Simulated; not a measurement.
# Ir2B2Ba, PBE with spin-orbit coupling: a self-consistent calculation at fixed positions

Program: an electronic-structure code (development build), plane waves with its own PAW datasets. The cell is strained, with displaced atoms. It was generated, and needn't be a real material.

## Input

Lengths are in Å, energies in eV and positions fractional. Keys for the starting density, mixing and convergence are left out.

```yaml
crystal:
  lattice:
    - [-0.062865, 3.881286, 0.085267]
    - [3.790687, -0.062865, -0.061331]
    - [1.952806, 1.785622, -5.600368]
  atoms:
    - { symbol: Ir, position: [0.68225, 0.265899, 0.537449] }
    - { symbol: Ir, position: [0.300035, 0.793689, 0.492004] }
    - { symbol: B, position: [0.364381, 0.471218, 0.210724] }
    - { symbol: B, position: [0.612947, 0.601137, 0.76607] }
    - { symbol: Ba, position: [0.97267, 0.022402, 0.977426] }
kpoints:
  mp_grid: { grid: [5, 5, 3], shift: [0.5, 0.0, 0.5] }
magnetization:
  noncollinear: true
  spin_orbit: true
scf:
  occupations: { method: fermi_dirac }
hamiltonian:
  pseudopotentials: { kind: paw_fr }
  xc: pbe
basis:
  ecutwfc: 420
```

## Result

- Free energy: -30198.2438 eV per cell, -6039.6488 eV per atom (its zero depends on the PAW datasets)
- Energy extrapolated to zero smearing: -30198.1986 eV per cell
- Valence electrons: 50
- k-points at the start of the run: 38
- Spin: spinor wavefunctions, with every site's spin moment under 0.01 μB

Electrons near each atom are the smooth valence density's integral over a sphere (radii in Å: Ir 1.40, B 1.15, Ba 1.40). The spheres may overlap, only waves up to 11 Å⁻¹ are summed, and the values aren't ionic charges.

| Atom | Electrons |
|---|---|
| Ir 1 | 16.13 |
| Ir 2 | 16.06 |
| B 3 | 2.38 |
| B 4 | 2.68 |
| Ba 5 | 7.54 |

Long-wave Fourier components of the smooth valence density, as its integral over the cell times exp(-iG·r), in electrons:

| h k l | d, Å | Re | Im |
|---|---|---|---|
| 0 0 1 | 5.606 | -20.6 | 3.73 |
| 1 0 0 | 3.714 | -6.32 | 0.18 |
| 0 1 1 | 3.623 | 4.11 | -0.08 |
| 1 0 1 | 3.616 | 6.86 | 0.83 |
| 0 1 0 | 3.555 | 3.51 | -0.31 |
| 0 0 2 | 2.803 | 17.9 | -2.78 |
| 1 -1 0 | 2.753 | -12.1 | -2.68 |
| 1 0 -1 | 2.751 | 12.9 | 1.43 |
| 0 1 2 | 2.703 | 0.96 | 1.52 |
| 1 1 1 | 2.667 | -11.4 | 4.00 |
| 1 0 2 | 2.635 | 1.65 | 1.48 |
| 0 1 -1 | 2.620 | -1.03 | -0.41 |
| 1 -1 -1 | 2.525 | 15.9 | 5.20 |
| 1 -1 1 | 2.421 | 17.7 | 3.50 |

This state isn't known to be the ground state.
